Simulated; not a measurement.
# BrS4Cu2Ge, r2SCAN +U: a self-consistent calculation at fixed positions

Program: an electronic-structure code (development build), plane waves with its own PAW datasets. The cell is a known structure type with other elements put in, at an estimated volume. It was generated, and needn't be a real material.

## Input

Lengths are in Å, energies in eV and positions fractional. Keys for the starting density, mixing and convergence are left out.

```yaml
crystal:
  lattice:
    - [0.0, 5.60774048, 0.0]
    - [5.60774048, 0.0, 0.0]
    - [2.80387074, 2.80387074, -5.54394045]
  atoms:
    - { symbol: Br, position: [0.0, 0.0, 0.0] }
    - { symbol: S, position: [0.387, 0.387, 0.736] }
    - { symbol: S, position: [0.613, 0.123, 0.264] }
    - { symbol: S, position: [0.877, 0.877, 0.736] }
    - { symbol: S, position: [0.123, 0.613, 0.264] }
    - { symbol: Cu, position: [0.75, 0.25, 0.5] }
    - { symbol: Cu, position: [0.25, 0.75, 0.5] }
    - { symbol: Ge, position: [0.5, 0.5, 0.0] }
kpoints:
  mp_grid: { grid: [4, 4, 3], shift: [0.5, 0.5, 0.0] }
magnetization:
  spin_polarized: true
scf:
  occupations: { method: fermi_dirac }
hamiltonian:
  pseudopotentials: { kind: paw }
  xc: r2scan
  hubbard:
    projectors: atomic
    sites: [{ species: Cu, l: d, u: 5.97, j: 0.99 }]
basis:
  ecutwfc: 500
```

## Result

- Free energy: -23978.9361 eV per cell, -2997.3670 eV per atom (its zero depends on the PAW datasets)
- Energy extrapolated to zero smearing: -23978.8518 eV per cell
- Valence electrons: 83
- k-points at the start of the run: 16
- Spin: collinear, with every site's spin moment under 0.01 μB

Electrons near each atom are the smooth valence density's integral over a sphere (radii in Å: Br 1.40, S 1.32, Cu 1.40, Ge 1.40). The spheres may overlap, only waves up to 11 Å⁻¹ are summed, and the values aren't ionic charges.

| Atom | Electrons |
|---|---|
| Br 1 | 6.04 |
| S 2 | 5.28 |
| S 3 | 5.28 |
| S 4 | 5.28 |
| S 5 | 5.28 |
| Cu 6 | 18.51 |
| Cu 7 | 18.51 |
| Ge 8 | 12.73 |

Long-wave Fourier components of the smooth valence density, as its integral over the cell times exp(-iG·r), in electrons:

| h k l | d, Å | Re | Im |
|---|---|---|---|
| 0 0 1 | 5.544 | -19.0 | 0.00 |
| 0 1 0 | 5.004 | -7.25 | 0.00 |
| 1 0 0 | 5.004 | -7.25 | 0.00 |
| 0 1 1 | 5.004 | -7.25 | 0.00 |
| 1 0 1 | 5.004 | -7.25 | 0.00 |
| 1 1 1 | 3.965 | -17.4 | 0.00 |
| 1 -1 0 | 3.965 | -17.4 | 0.00 |
| 1 1 0 | 3.225 | 43.1 | 11.5 |
| 1 1 2 | 3.225 | 43.1 | -11.5 |
| 1 -1 1 | 3.225 | 43.1 | 11.5 |
| 1 -1 -1 | 3.225 | 43.1 | -11.5 |
| 0 1 -1 | 3.086 | -6.46 | 0.00 |
| 1 0 -1 | 3.086 | -6.46 | 0.00 |
| 0 1 2 | 3.086 | -6.46 | 0.00 |

This state isn't known to be the ground state.
